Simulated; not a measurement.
# Te4F8, PBE: a self-consistent calculation at fixed positions

Program: an electronic-structure code (development build), plane waves with its own PAW datasets. The cell is a known structure type with other elements put in, then strained and with its atoms displaced. It was generated, and needn't be a real material.

## Input

Lengths are in Å, energies in eV and positions fractional. Keys for the starting density, mixing and convergence are left out.

```yaml
crystal:
  lattice:
    - [5.707751, -0.097432, 0.012758]
    - [-0.097432, 5.252501, -0.092027]
    - [0.012758, -0.092027, 5.354537]
  atoms:
    - { symbol: Te, position: [0.989137, 0.999408, 0.01425] }
    - { symbol: Te, position: [0.518045, 0.005576, 0.514345] }
    - { symbol: Te, position: [0.48713, 0.578755, 0.016436] }
    - { symbol: Te, position: [0.028941, 0.457592, 0.470652] }
    - { symbol: F, position: [0.359162, 0.371972, 0.356386] }
    - { symbol: F, position: [0.14387, 0.654002, 0.84437] }
    - { symbol: F, position: [0.807002, 0.129516, 0.628748] }
    - { symbol: F, position: [0.656838, 0.845985, 0.116407] }
    - { symbol: F, position: [0.625953, 0.692651, 0.730142] }
    - { symbol: F, position: [0.804208, 0.386701, 0.150153] }
    - { symbol: F, position: [0.162373, 0.841646, 0.368278] }
    - { symbol: F, position: [0.349568, 0.205692, 0.812674] }
kpoints:
  mp_grid: { grid: [3, 4, 4], shift: [0.0, 0.5, 0.5] }
magnetization:
  spin_polarized: false
scf:
  occupations: { method: fermi_dirac }
  lower_state_search: "off"
hamiltonian:
  pseudopotentials: { kind: paw }
  xc: pbe
basis:
  ecutwfc: 420
```

## Result

- Free energy: -34368.8012 eV per cell, -2864.0668 eV per atom (its zero depends on the PAW datasets)
- Energy extrapolated to zero smearing: -34368.7297 eV per cell
- Valence electrons: 120
- k-points at the start of the run: 24
- Spin: not polarised

Electrons near each atom are the smooth valence density's integral over a sphere (radii in Å: Te 1.40, F 0.96). The spheres may overlap, only waves up to 11 Å⁻¹ are summed, and the values aren't ionic charges.

| Atom | Electrons |
|---|---|
| Te 1 | 14.05 |
| Te 2 | 14.41 |
| Te 3 | 14.99 |
| Te 4 | 14.08 |
| F 5 | 6.76 |
| F 6 | 6.73 |
| F 7 | 6.83 |
| F 8 | 6.95 |
| F 9 | 6.87 |
| F 10 | 6.72 |
| F 11 | 6.71 |
| F 12 | 6.71 |

Long-wave Fourier components of the smooth valence density, as its integral over the cell times exp(-iG·r), in electrons:

| h k l | d, Å | Re | Im |
|---|---|---|---|
| 1 0 0 | 5.705 | -4.09 | 0.08 |
| 0 0 1 | 5.352 | 1.18 | -0.77 |
| 0 1 0 | 5.248 | 0.18 | 4.49 |
| 1 -1 0 | 3.932 | 0.33 | 12.8 |
| 1 0 1 | 3.910 | -0.77 | 0.60 |
| 1 0 -1 | 3.896 | -0.99 | 9.37 |
| 0 1 -1 | 3.814 | -2.00 | 7.08 |
| 1 1 0 | 3.796 | -0.11 | 1.91 |
| 0 1 1 | 3.684 | -3.48 | 16.3 |
| 1 -1 1 | 3.213 | 30.2 | 1.60 |
| 1 1 -1 | 3.130 | 30.0 | -2.59 |
| 1 -1 -1 | 3.127 | 34.1 | -0.14 |
| 1 1 1 | 3.064 | 23.0 | -11.4 |
| 2 0 0 | 2.853 | 18.4 | -5.38 |

This state isn't known to be the ground state.
